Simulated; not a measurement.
# NiS4Cu2Ge, PBE: a self-consistent calculation at fixed positions

Program: an electronic-structure code (development build), plane waves with its own PAW datasets. The cell is a known structure type with other elements put in, at an estimated volume. It was generated, and needn't be a real material.

## Input

Lengths are in Å, energies in eV and positions fractional. Keys for the starting density, mixing and convergence are left out.

```yaml
crystal:
  lattice:
    - [0.0, 5.26468567, 0.0]
    - [5.26468567, 0.0, 0.0]
    - [2.63234234, 2.63234234, -5.20478789]
  atoms:
    - { symbol: Ni, position: [0.0, 0.0, 0.0] }
    - { symbol: S, position: [0.387, 0.387, 0.736] }
    - { symbol: S, position: [0.613, 0.123, 0.264] }
    - { symbol: S, position: [0.877, 0.877, 0.736] }
    - { symbol: S, position: [0.123, 0.613, 0.264] }
    - { symbol: Cu, position: [0.75, 0.25, 0.5] }
    - { symbol: Cu, position: [0.25, 0.75, 0.5] }
    - { symbol: Ge, position: [0.5, 0.5, 0.0] }
kpoints:
  mp_grid: { grid: [4, 4, 4], shift: [0.0, 0.0, 0.0] }
magnetization:
  spin_polarized: false
scf:
  occupations: { method: fermi_dirac }
  lower_state_search: "off"
hamiltonian:
  pseudopotentials: { kind: paw }
  xc: pbe
basis:
  ecutwfc: 420
```

## Result

- Free energy: -26995.6069 eV per cell, -3374.4509 eV per atom (its zero depends on the PAW datasets)
- Energy extrapolated to zero smearing: -26995.4997 eV per cell
- Valence electrons: 94
- k-points at the start of the run: 13
- Spin: not polarised

Electrons near each atom are the smooth valence density's integral over a sphere (radii in Å: Ni 1.38, S 1.32, Cu 1.40, Ge 1.40). The spheres may overlap, only waves up to 11 Å⁻¹ are summed, and the values aren't ionic charges.

| Atom | Electrons |
|---|---|
| Ni 1 | 17.64 |
| S 2 | 5.49 |
| S 3 | 5.49 |
| S 4 | 5.49 |
| S 5 | 5.49 |
| Cu 6 | 19.08 |
| Cu 7 | 19.08 |
| Ge 8 | 13.28 |

Long-wave Fourier components of the smooth valence density, as the integral over the cell of the density times exp(-iG·r), in electrons:

| h k l | d, Å | Re | Im |
|---|---|---|---|
| 0 0 1 | 5.205 | -7.77 | 0.00 |
| 0 1 0 | 4.698 | 3.89 | 0.00 |
| 0 1 1 | 4.698 | 3.89 | 0.00 |
| 1 0 0 | 4.698 | 3.89 | 0.00 |
| 1 0 1 | 4.698 | 3.89 | 0.00 |
| 1 1 1 | 3.723 | -6.18 | 0.00 |
| 1 -1 0 | 3.723 | -6.18 | 0.00 |
| 1 1 0 | 3.028 | 52.5 | 10.5 |
| 1 1 2 | 3.028 | 52.5 | -10.5 |
| 1 -1 1 | 3.028 | 52.5 | 10.5 |
| 1 -1 -1 | 3.028 | 52.5 | -10.5 |
| 0 1 2 | 2.897 | 4.27 | 0.00 |
| 1 0 2 | 2.897 | 4.27 | 0.00 |
| 0 1 -1 | 2.897 | 4.27 | 0.00 |

This state isn't known to be the ground state. Spin polarisation was switched off, and a magnetic state may lie much lower.
